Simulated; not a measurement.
# BaAg2Bi2, r2SCAN: a self-consistent calculation at fixed positions

Program: an electronic-structure code (development build), plane waves with its own PAW datasets. The cell is a known structure type with other elements put in, then strained and with its atoms displaced. It was generated, and needn't be a real material.

## Input

Lengths are in Å, energies in eV and positions fractional. Keys for the starting density, mixing and convergence are left out.

```yaml
crystal:
  lattice:
    - [-0.014711, 5.028006, -0.000147]
    - [5.060886, -0.014711, 0.014407]
    - [2.50609, 2.506822, -5.909145]
  atoms:
    - { symbol: Ba, position: [0.001266, 0.997384, 0.005813] }
    - { symbol: Ag, position: [0.749869, 0.23109, 0.524782] }
    - { symbol: Ag, position: [0.264015, 0.741462, 0.488219] }
    - { symbol: Bi, position: [0.39221, 0.36255, 0.250696] }
    - { symbol: Bi, position: [0.629756, 0.635143, 0.753169] }
kpoints:
  mp_grid: { grid: [4, 4, 3], shift: [0.5, 0.5, 0.0] }
magnetization:
  spin_polarized: false
scf:
  occupations: { method: fermi_dirac, width: 0.0551 }
  lower_state_search: "off"
hamiltonian:
  pseudopotentials: { kind: paw }
  xc: r2scan
basis:
  ecutwfc: 500
```

## Result

- Free energy: -45996.5349 eV per cell, -9199.3070 eV per atom (its zero depends on the PAW datasets)
- Energy extrapolated to zero smearing: -45996.5295 eV per cell
- Valence electrons: 78
- k-points at the start of the run: 24
- Spin: not polarised

Electrons near each atom are the smooth valence density's integral over a sphere (radii in Å: Ba 1.40, Ag 1.40, Bi 1.40). The spheres may overlap, only waves up to 11 Å⁻¹ are summed, and the values aren't ionic charges.

| Atom | Electrons |
|---|---|
| Ba 1 | 7.31 |
| Ag 2 | 18.04 |
| Ag 3 | 18.03 |
| Bi 4 | 12.94 |
| Bi 5 | 12.95 |

Long-wave Fourier components of the smooth valence density, as its integral over the cell times exp(-iG·r), in electrons:

| h k l | d, Å | Re | Im |
|---|---|---|---|
| 0 0 1 | 5.916 | -26.3 | 1.11 |
| 0 1 0 | 4.663 | -7.73 | 0.08 |
| 0 1 1 | 4.643 | -8.52 | 0.08 |
| 1 0 1 | 4.628 | -11.6 | 1.17 |
| 1 0 0 | 4.627 | -11.9 | 1.15 |
| 1 -1 0 | 3.577 | -5.10 | 2.15 |
| 1 1 1 | 3.557 | -5.30 | -1.55 |
| 0 1 -1 | 3.120 | 12.2 | -0.05 |
| 1 0 2 | 3.103 | 20.2 | -2.00 |
| 1 0 -1 | 3.103 | 18.7 | -0.54 |
| 0 1 2 | 3.102 | 9.06 | -0.40 |
| 1 -1 1 | 3.067 | 27.1 | -4.42 |
| 1 -1 -1 | 3.056 | 30.7 | -2.35 |
| 1 1 0 | 3.054 | 28.5 | 1.16 |

This state isn't known to be the ground state.
